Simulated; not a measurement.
# Pt4P8, a composed functional: a self-consistent calculation at fixed positions

Program: an electronic-structure code (development build), plane waves with its own PAW datasets. The cell is strained, with displaced atoms. It was generated, and needn't be a real material.

## Input

Lengths are in Å, energies in eV and positions fractional. Keys for the starting density, mixing and convergence are left out.

```yaml
crystal:
  lattice:
    - [5.700566, -0.016724, -0.030214]
    - [-0.016724, 5.631686, 0.008799]
    - [-0.030214, 0.008799, 5.676452]
  atoms:
    - { symbol: Pt, position: [0.967781, 0.982808, 0.975219] }
    - { symbol: Pt, position: [0.487018, 0.02264, 0.450893] }
    - { symbol: Pt, position: [0.502411, 0.437263, 0.960249] }
    - { symbol: Pt, position: [0.98009, 0.504373, 0.487509] }
    - { symbol: P, position: [0.386097, 0.338017, 0.351331] }
    - { symbol: P, position: [0.113902, 0.6351, 0.892685] }
    - { symbol: P, position: [0.902647, 0.111778, 0.614563] }
    - { symbol: P, position: [0.646439, 0.909096, 0.123142] }
    - { symbol: P, position: [0.600687, 0.605057, 0.630595] }
    - { symbol: P, position: [0.875746, 0.318182, 0.099267] }
    - { symbol: P, position: [0.142807, 0.887128, 0.421648] }
    - { symbol: P, position: [0.384239, 0.079102, 0.874533] }
kpoints:
  mp_grid: { grid: [3, 3, 3], shift: [0.0, 0.5, 0.5] }
magnetization:
  spin_polarized: false
scf:
  occupations: { method: fermi_dirac }
  lower_state_search: "off"
hamiltonian:
  pseudopotentials: { kind: paw }
  xc:
    exchange: { pbe: { weight: 1.0, kappa: 1.178, mu: 0.1353 } }
    correlation: { pbe: { weight: 1.0, beta: 0.0707 } }
basis:
  ecutwfc: 420
```

## Result

- Free energy: -55480.1657 eV per cell, -4623.3471 eV per atom (its zero depends on the PAW datasets)
- Energy extrapolated to zero smearing: -55480.1481 eV per cell
- Valence electrons: 112
- k-points at the start of the run: 14
- Spin: not polarised

Electrons near each atom are the smooth valence density's integral over a sphere (radii in Å: Pt 1.40, P 1.39). The spheres may overlap, only waves up to 11 Å⁻¹ are summed, and the values aren't ionic charges.

| Atom | Electrons |
|---|---|
| Pt 1 | 18.07 |
| Pt 2 | 18.00 |
| Pt 3 | 17.57 |
| Pt 4 | 17.24 |
| P 5 | 5.61 |
| P 6 | 4.82 |
| P 7 | 5.12 |
| P 8 | 5.54 |
| P 9 | 4.90 |
| P 10 | 5.21 |
| P 11 | 5.24 |
| P 12 | 5.05 |

Long-wave Fourier components of the smooth valence density, as its integral over the cell times exp(-iG·r), in electrons:

| h k l | d, Å | Re | Im |
|---|---|---|---|
| 1 0 0 | 5.700 | -0.41 | 3.71 |
| 0 0 1 | 5.676 | 0.46 | 0.91 |
| 0 1 0 | 5.632 | 3.88 | -7.23 |
| 1 0 -1 | 4.044 | -0.18 | 1.03 |
| 1 -1 0 | 4.018 | -1.10 | -9.16 |
| 0 1 1 | 4.004 | 0.53 | -6.74 |
| 1 0 1 | 4.001 | -0.81 | 5.66 |
| 1 1 0 | 3.994 | -0.14 | 8.31 |
| 0 1 -1 | 3.992 | 3.21 | 1.99 |
| 1 -1 -1 | 3.295 | 36.9 | -6.60 |
| 1 1 -1 | 3.275 | 38.4 | -0.44 |
| 1 -1 1 | 3.265 | 37.9 | 10.5 |
| 1 1 1 | 3.259 | 38.0 | 18.3 |
| 2 0 0 | 2.850 | 40.8 | 8.13 |

This state isn't known to be the ground state.
